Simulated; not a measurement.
# Y2Si2O7, PBE: a self-consistent calculation at fixed positions

Program: an electronic-structure code (development build), plane waves with its own PAW datasets. The cell is strained, with displaced atoms. It was generated, and needn't be a real material.

## Input

Lengths are in Å, energies in eV and positions fractional. Keys for the starting density, mixing and convergence are left out.

```yaml
crystal:
  lattice:
    - [3.336077, 4.427693, 0.023032]
    - [3.628607, -4.651905, 0.04]
    - [0.929703, -0.022547, -4.514265]
  atoms:
    - { symbol: "Y", position: [0.309694, 0.678472, 0.001021] }
    - { symbol: "Y", position: [0.688864, 0.292538, 0.980178] }
    - { symbol: Si, position: [0.208183, 0.202736, 0.592045] }
    - { symbol: Si, position: [0.759378, 0.771526, 0.411031] }
    - { symbol: O, position: [0.006727, 0.001799, 0.502454] }
    - { symbol: O, position: [0.390303, 0.361926, 0.277464] }
    - { symbol: O, position: [0.589209, 0.616857, 0.702798] }
    - { symbol: O, position: [0.386615, 0.093361, 0.758209] }
    - { symbol: O, position: [0.927809, 0.614147, 0.22741] }
    - { symbol: O, position: [0.628457, 0.925003, 0.211682] }
    - { symbol: O, position: [0.077323, 0.405274, 0.774446] }
kpoints:
  mp_grid: { grid: [4, 3, 4], shift: [0.5, 0.5, 0.5] }
magnetization:
  spin_polarized: false
scf:
  occupations: { method: fermi_dirac }
  lower_state_search: "off"
hamiltonian:
  pseudopotentials: { kind: paw }
  xc: pbe
basis:
  ecutwfc: 420
```

## Result

- Free energy: -12957.5453 eV per cell, -1177.9587 eV per atom (its zero depends on the PAW datasets)
- Energy extrapolated to zero smearing: -12957.5453 eV per cell
- Valence electrons: 72
- k-points at the start of the run: 24
- Spin: not polarised

Electrons near each atom are the smooth valence density's integral over a sphere (radii in Å: Y 1.40, Si 1.40, O 0.95). The spheres may overlap, only waves up to 11 Å⁻¹ are summed, and the values aren't ionic charges.

| Atom | Electrons |
|---|---|
| Y 1 | 9.08 |
| Y 2 | 9.06 |
| Si 3 | 7.33 |
| Si 4 | 6.81 |
| O 5 | 5.96 |
| O 6 | 5.85 |
| O 7 | 5.93 |
| O 8 | 5.93 |
| O 9 | 5.80 |
| O 10 | 5.90 |
| O 11 | 5.79 |

Long-wave Fourier components of the smooth valence density, as the integral over the cell of the density times exp(-iG·r), in electrons:

| h k l | d, Å | Re | Im |
|---|---|---|---|
| 0 1 0 | 5.627 | -6.24 | -1.09 |
| 1 0 0 | 5.292 | -6.89 | -0.60 |
| 1 -1 0 | 4.533 | 1.50 | 0.55 |
| 0 0 1 | 4.522 | 6.76 | 0.95 |
| 0 1 1 | 3.831 | -1.90 | -1.13 |
| 1 0 1 | 3.728 | -1.54 | -0.28 |
| 1 1 0 | 3.412 | -3.35 | 2.39 |
| 0 1 -1 | 3.282 | -13.4 | 0.65 |
| 1 0 -1 | 3.207 | -12.9 | 1.29 |
| 1 -1 1 | 3.206 | -18.6 | 0.76 |
| 1 -1 -1 | 3.197 | -17.4 | 2.54 |
| 1 1 1 | 3.018 | 17.2 | 3.89 |
| 1 -2 0 | 2.831 | 8.96 | -1.39 |
| 0 2 0 | 2.813 | 2.03 | -2.51 |

This state isn't known to be the ground state.
